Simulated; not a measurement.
# Co2TlSi2, LDA: a self-consistent calculation at fixed positions

Program: an electronic-structure code (development build), plane waves with its own PAW datasets. The cell is a known structure type with other elements put in, then strained and with its atoms displaced. It was generated, and needn't be a real material.

## Input

Lengths are in Å, energies in eV and positions fractional. Keys for the starting density, mixing and convergence are left out.

```yaml
crystal:
  lattice:
    - [-0.05463, 4.23699, 0.198183]
    - [4.066701, -0.05463, 0.118855]
    - [1.864219, 1.854711, -4.828534]
  atoms:
    - { symbol: Co, position: [0.702556, 0.247342, 0.516711] }
    - { symbol: Co, position: [0.253811, 0.843996, 0.460356] }
    - { symbol: Tl, position: [0.976189, 0.989062, 0.988573] }
    - { symbol: Si, position: [0.317872, 0.38904, 0.234058] }
    - { symbol: Si, position: [0.605318, 0.66326, 0.777012] }
kpoints:
  mp_grid: { grid: [5, 5, 4], shift: [0.5, 0.5, 0.0] }
magnetization:
  spin_polarized: false
scf:
  occupations: { method: fermi_dirac, width: 0.1052 }
  lower_state_search: "off"
hamiltonian:
  pseudopotentials: { kind: paw }
  xc: lda
basis:
  ecutwfc: 420
```

## Result

- Free energy: -22488.0516 eV per cell, -4497.6103 eV per atom (its zero depends on the PAW datasets)
- Energy extrapolated to zero smearing: -22487.9566 eV per cell
- Valence electrons: 55
- k-points at the start of the run: 51
- Spin: not polarised

Electrons near each atom are the smooth valence density's integral over a sphere (radii in Å: Co 1.39, Tl 1.40, Si 1.40). The spheres may overlap, only waves up to 11 Å⁻¹ are summed, and the values aren't ionic charges.

| Atom | Electrons |
|---|---|
| Co 1 | 16.60 |
| Co 2 | 16.68 |
| Tl 3 | 11.31 |
| Si 4 | 3.61 |
| Si 5 | 3.42 |

Long-wave Fourier components of the smooth valence density, as its integral over the cell times exp(-iG·r), in electrons:

| h k l | d, Å | Re | Im |
|---|---|---|---|
| 0 0 1 | 4.964 | -19.0 | -1.46 |
| 1 0 0 | 4.025 | 1.86 | 0.11 |
| 0 1 0 | 3.839 | 14.4 | -1.43 |
| 1 0 1 | 3.758 | 4.85 | 1.16 |
| 0 1 1 | 3.682 | 2.06 | 2.47 |
| 1 -1 0 | 2.972 | -13.9 | -8.87 |
| 1 1 1 | 2.883 | -15.5 | 3.83 |
| 1 0 -1 | 2.734 | 15.2 | 1.29 |
| 0 1 -1 | 2.643 | -3.43 | 3.73 |
| 1 1 0 | 2.618 | 26.0 | -1.87 |
| 1 -1 -1 | 2.577 | 27.5 | 8.09 |
| 1 -1 1 | 2.524 | 24.6 | 11.2 |
| 0 1 2 | 2.494 | 4.62 | 1.26 |
| 1 0 2 | 2.492 | 9.83 | 2.87 |

This state isn't known to be the ground state.
